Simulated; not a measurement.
# Sr2Cl4, r2SCAN0: a self-consistent calculation at fixed positions

Program: an electronic-structure code (development build), plane waves with its own PAW datasets. The cell is strained, with displaced atoms. It was generated, and needn't be a real material.

## Input

Lengths are in Å, energies in eV and positions fractional. Keys for the starting density, mixing and convergence are left out.

```yaml
crystal:
  lattice:
    - [-3.508732, 0.090328, 3.440502]
    - [3.423348, -0.01474, 3.355119]
    - [-0.105068, 7.159235, 0.075588]
  atoms:
    - { symbol: Sr, position: [0.998197, 0.007419, 0.005779] }
    - { symbol: Sr, position: [0.502361, 0.497532, 0.503106] }
    - { symbol: Cl, position: [0.006672, 0.506755, 0.25169] }
    - { symbol: Cl, position: [0.486744, 0.001514, 0.742298] }
    - { symbol: Cl, position: [0.988527, 0.495817, 0.760377] }
    - { symbol: Cl, position: [0.496876, 0.997602, 0.25255] }
kpoints:
  mp_grid: { grid: [2, 2, 2], shift: [0, 0, 0] }
magnetization:
  spin_polarized: false
scf:
  occupations: { method: fermi_dirac }
hamiltonian:
  pseudopotentials: { kind: paw }
  xc: r2scan0
basis:
  ecutwfc: 500
```

## Result

The hybrid ran on the mesh above. Its free energy and density were then corrected to a 4×4×3 mesh, by adding the change that an r2SCAN run showed between the two meshes.

- Free energy: -11460.3891 eV per cell, -1910.0649 eV per atom (its zero depends on the PAW datasets)
- Valence electrons: 48
- k-points at the start of the run: 8
- Spin: not polarised

Electrons near each atom are the smooth valence density's integral over a sphere (radii in Å: Sr 1.40, Cl 1.28). The spheres may overlap, only waves up to 11 Å⁻¹ are summed, and the values aren't ionic charges.

| Atom | Electrons |
|---|---|
| Sr 1 | 7.94 |
| Sr 2 | 7.94 |
| Cl 3 | 6.29 |
| Cl 4 | 6.29 |
| Cl 5 | 6.29 |
| Cl 6 | 6.29 |

Long-wave Fourier components of the smooth valence density, as its integral over the cell times exp(-iG·r), in electrons:

| h k l | d, Å | Re | Im |
|---|---|---|---|
| 0 0 1 | 7.156 | -0.07 | -0.15 |
| 1 0 0 | 4.911 | 0.00 | -0.22 |
| 0 1 0 | 4.792 | 0.00 | -0.31 |
| 1 0 1 | 4.119 | 12.8 | -0.31 |
| 0 1 -1 | 3.992 | 11.1 | 0.14 |
| 1 0 -1 | 3.982 | 12.9 | 0.36 |
| 0 1 1 | 3.972 | 11.9 | -0.53 |
| 0 0 2 | 3.578 | -6.64 | -0.24 |
| 1 -1 0 | 3.464 | -6.36 | -0.47 |
| 1 1 0 | 3.397 | -6.14 | -0.70 |
| 1 -1 1 | 3.155 | 0.56 | 0.39 |
| 1 1 1 | 3.094 | 0.86 | -0.24 |
| 1 -1 -1 | 3.083 | -0.49 | 0.48 |
| 1 1 -1 | 3.044 | -0.78 | -0.13 |

This state isn't known to be the ground state.
